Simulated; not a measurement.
# Au2ZnNb6, PBEsol: a self-consistent calculation at fixed positions

Program: an electronic-structure code (development build), plane waves with its own PAW datasets. The cell is a known structure type with other elements put in, at an estimated volume. It was generated, and needn't be a real material.

## Input

Lengths are in Å, energies in eV and positions fractional. Keys for the starting density, mixing and convergence are left out.

```yaml
crystal:
  lattice:
    - [0.0, 5.02585, 0.0]
    - [4.626595, -2.512925, 0.0]
    - [1.200895, 0.0, -8.469695]
  atoms:
    - { symbol: Au, position: [0.14474, 0.28948, 0.75097] }
    - { symbol: Au, position: [0.85526, 0.71052, 0.24903] }
    - { symbol: Zn, position: [0.0, 0.0, 0.0] }
    - { symbol: Nb, position: [0.4703, 0.9406, 0.7247] }
    - { symbol: Nb, position: [0.5297, 0.0594, 0.2753] }
    - { symbol: Nb, position: [0.2926, 0.5852, 0.0705] }
    - { symbol: Nb, position: [0.7074, 0.4148, 0.9295] }
    - { symbol: Nb, position: [0.1736, 0.3472, 0.4092] }
    - { symbol: Nb, position: [0.8264, 0.6528, 0.5908] }
kpoints:
  mp_grid: { grid: [4, 4, 2], shift: [0.0, 0.5, 0.5] }
magnetization:
  spin_polarized: false
scf:
  occupations: { method: fermi_dirac }
  lower_state_search: "off"
hamiltonian:
  pseudopotentials: { kind: paw }
  xc: pbesol
basis:
  ecutwfc: 420
```

## Result

- Free energy: -56262.1608 eV per cell, -6251.3512 eV per atom (its zero depends on the PAW datasets)
- Energy extrapolated to zero smearing: -56261.9686 eV per cell
- Valence electrons: 128
- k-points at the start of the run: 10
- Spin: not polarised

Electrons near each atom are the smooth valence density's integral over a sphere (radii in Å: Au 1.40, Zn 1.40, Nb 1.40). The spheres may overlap, only waves up to 11 Å⁻¹ are summed, and the values aren't ionic charges.

| Atom | Electrons |
|---|---|
| Au 1 | 17.93 |
| Au 2 | 17.93 |
| Zn 3 | 11.61 |
| Nb 4 | 10.95 |
| Nb 5 | 10.95 |
| Nb 6 | 11.16 |
| Nb 7 | 11.16 |
| Nb 8 | 10.98 |
| Nb 9 | 10.98 |

Long-wave Fourier components of the smooth valence density, as its integral over the cell times exp(-iG·r), in electrons:

| h k l | d, Å | Re | Im |
|---|---|---|---|
| 0 0 1 | 8.470 | 9.34 | 0.00 |
| 0 1 0 | 4.581 | -7.04 | 0.00 |
| 1 0 0 | 4.406 | 13.8 | 0.00 |
| 1 -1 0 | 4.406 | 13.8 | 0.00 |
| 0 1 1 | 4.289 | 19.7 | 0.00 |
| 0 0 2 | 4.235 | -17.8 | 0.00 |
| 1 0 1 | 4.022 | 11.6 | 0.00 |
| 1 -1 -1 | 4.022 | 11.6 | 0.00 |
| 0 1 -1 | 3.812 | -15.2 | 0.00 |
| 1 0 -1 | 3.805 | -8.33 | 0.00 |
| 1 -1 1 | 3.805 | -8.33 | 0.00 |
| 0 1 2 | 3.353 | 9.32 | 0.00 |
| 1 0 2 | 3.162 | 7.41 | 0.00 |
| 1 -1 -2 | 3.162 | 7.41 | 0.00 |

This state isn't known to be the ground state.
